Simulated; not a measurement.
# La2Te2, HSE06: a self-consistent calculation at fixed positions

Program: an electronic-structure code (development build), plane waves with its own PAW datasets. The cell is strained, with displaced atoms. It was generated, and needn't be a real material.

## Input

Lengths are in Å, energies in eV and positions fractional. Keys for the starting density, mixing and convergence are left out.

```yaml
crystal:
  lattice:
    - [-3.188248, -0.049156, 3.100314]
    - [3.313749, 0.03362, 3.225816]
    - [0.082776, 6.270426, -0.015536]
  atoms:
    - { symbol: La, position: [0.033502, 0.041198, 0.029239] }
    - { symbol: La, position: [0.516593, 0.489951, 0.50302] }
    - { symbol: Te, position: [0.959621, 0.985653, 0.44308] }
    - { symbol: Te, position: [0.497104, 0.524048, 0.007832] }
kpoints:
  mp_grid: { grid: [3, 3, 2], shift: [0, 0, 0] }
magnetization:
  spin_polarized: false
scf:
  occupations: { method: fermi_dirac }
hamiltonian:
  pseudopotentials: { kind: paw }
  xc: hse06
basis:
  ecutwfc: 420
```

## Result

The hybrid ran on the mesh above. Its free energy and density were then corrected to a 4×4×3 mesh, by adding the change that a PBE run showed between the two meshes.

- Free energy: -26483.3662 eV per cell, -6620.8415 eV per atom (its zero depends on the PAW datasets)
- Valence electrons: 54
- k-points at the start of the run: 10
- Spin: not polarised

Electrons near each atom are the smooth valence density's integral over a sphere (radii in Å: La 1.40, Te 1.40). The spheres may overlap, only waves up to 11 Å⁻¹ are summed, and the values aren't ionic charges.

| Atom | Electrons |
|---|---|
| La 1 | 8.33 |
| La 2 | 8.21 |
| Te 3 | 14.42 |
| Te 4 | 14.31 |

Long-wave Fourier components of the smooth valence density, as its integral over the cell times exp(-iG·r), in electrons:

| h k l | d, Å | Re | Im |
|---|---|---|---|
| 0 0 1 | 6.269 | 0.74 | -6.97 |
| 0 1 0 | 4.622 | -0.09 | 0.82 |
| 1 0 0 | 4.445 | -0.47 | 2.18 |
| 0 1 1 | 3.746 | -10.6 | -4.76 |
| 0 1 -1 | 3.695 | -11.0 | 4.11 |
| 1 0 -1 | 3.664 | -11.3 | -0.20 |
| 1 0 1 | 3.589 | -9.80 | -8.58 |
| 1 -1 0 | 3.248 | 28.8 | 2.80 |
| 1 1 0 | 3.161 | 27.1 | -0.13 |
| 0 0 2 | 3.134 | 25.2 | 3.76 |
| 1 -1 -1 | 2.915 | -0.07 | 5.25 |
| 1 -1 1 | 2.854 | 1.16 | -3.30 |
| 1 1 -1 | 2.829 | -0.16 | -1.45 |
| 1 1 1 | 2.816 | 1.24 | -9.33 |

This state isn't known to be the ground state.
